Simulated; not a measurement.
# ScO2, r2SCAN: a self-consistent calculation at fixed positions

Program: an electronic-structure code (development build), plane waves with its own PAW datasets. The system is an isolated atom, molecule or cluster in a periodic box.

## Input

Lengths are in Å, energies in eV and positions fractional. Keys for the starting density, mixing and convergence are left out.

```yaml
crystal:
  lattice:
    - [13.192065, 0.0, 0.0]
    - [0.0, 13.192065, 0.0]
    - [0.0, 0.0, 13.192065]
  atoms:
    - { symbol: Sc, position: [0.5, 0.5, 0.5] }
    - { symbol: O, position: [0.5, 0.5, 0.654176603] }
    - { symbol: O, position: [0.5, 0.5, 0.345823397] }
kpoints:
  mp_grid: { grid: [1, 1, 1], shift: [0.0, 0.0, 0.0] }
magnetization:
  spin_polarized: true
scf:
  occupations: { method: fermi_dirac }
hamiltonian:
  pseudopotentials: { kind: paw }
  xc: r2scan
basis:
  ecutwfc: 500
```

## Result

- Free energy: -3273.0107 eV per cell, -1091.0036 eV per atom (its zero depends on the PAW datasets)
- Energy extrapolated to zero smearing: -3273.0061 eV per cell
- Valence electrons: 23
- k-points at the start of the run: 1
- Spin: collinear
- Total spin moment of the cell: about 1.0 μB

Electrons near each atom are the smooth valence density's integral over a sphere (radii in Å: Sc 1.40, O 0.95). The spheres may overlap, only waves up to 11 Å⁻¹ are summed, and the values aren't ionic charges. The spin moments are the program's own, from other spheres that don't overlap.

| Atom | Electrons | Spin moment, μB |
|---|---|---|
| Sc 1 | 9.46 | -0.09 |
| O 2 | 5.41 | 0.51 |
| O 3 | 5.41 | 0.51 |

Long-wave Fourier components of the smooth valence density, as its integral over the cell times exp(-iG·r), in electrons:

| h k l | d, Å | Re | Im |
|---|---|---|---|
| 0 0 1 | 13.192 | -16.8 | 0.00 |
| 0 1 0 | 13.192 | -22.5 | 0.00 |
| 1 0 0 | 13.192 | -22.5 | 0.00 |
| 0 1 1 | 9.328 | 16.4 | 0.00 |
| 0 1 -1 | 9.328 | 16.4 | 0.00 |
| 1 0 1 | 9.328 | 16.4 | 0.00 |
| 1 0 -1 | 9.328 | 16.4 | 0.00 |
| 1 1 0 | 9.328 | 21.9 | 0.00 |
| 1 -1 0 | 9.328 | 21.9 | 0.00 |
| 1 1 1 | 7.616 | -16.1 | 0.00 |
| 1 1 -1 | 7.616 | -16.1 | 0.00 |
| 1 -1 1 | 7.616 | -16.1 | 0.00 |
| 1 -1 -1 | 7.616 | -16.1 | 0.00 |
| 0 0 2 | 6.596 | 4.26 | 0.00 |

This state isn't known to be the ground state.
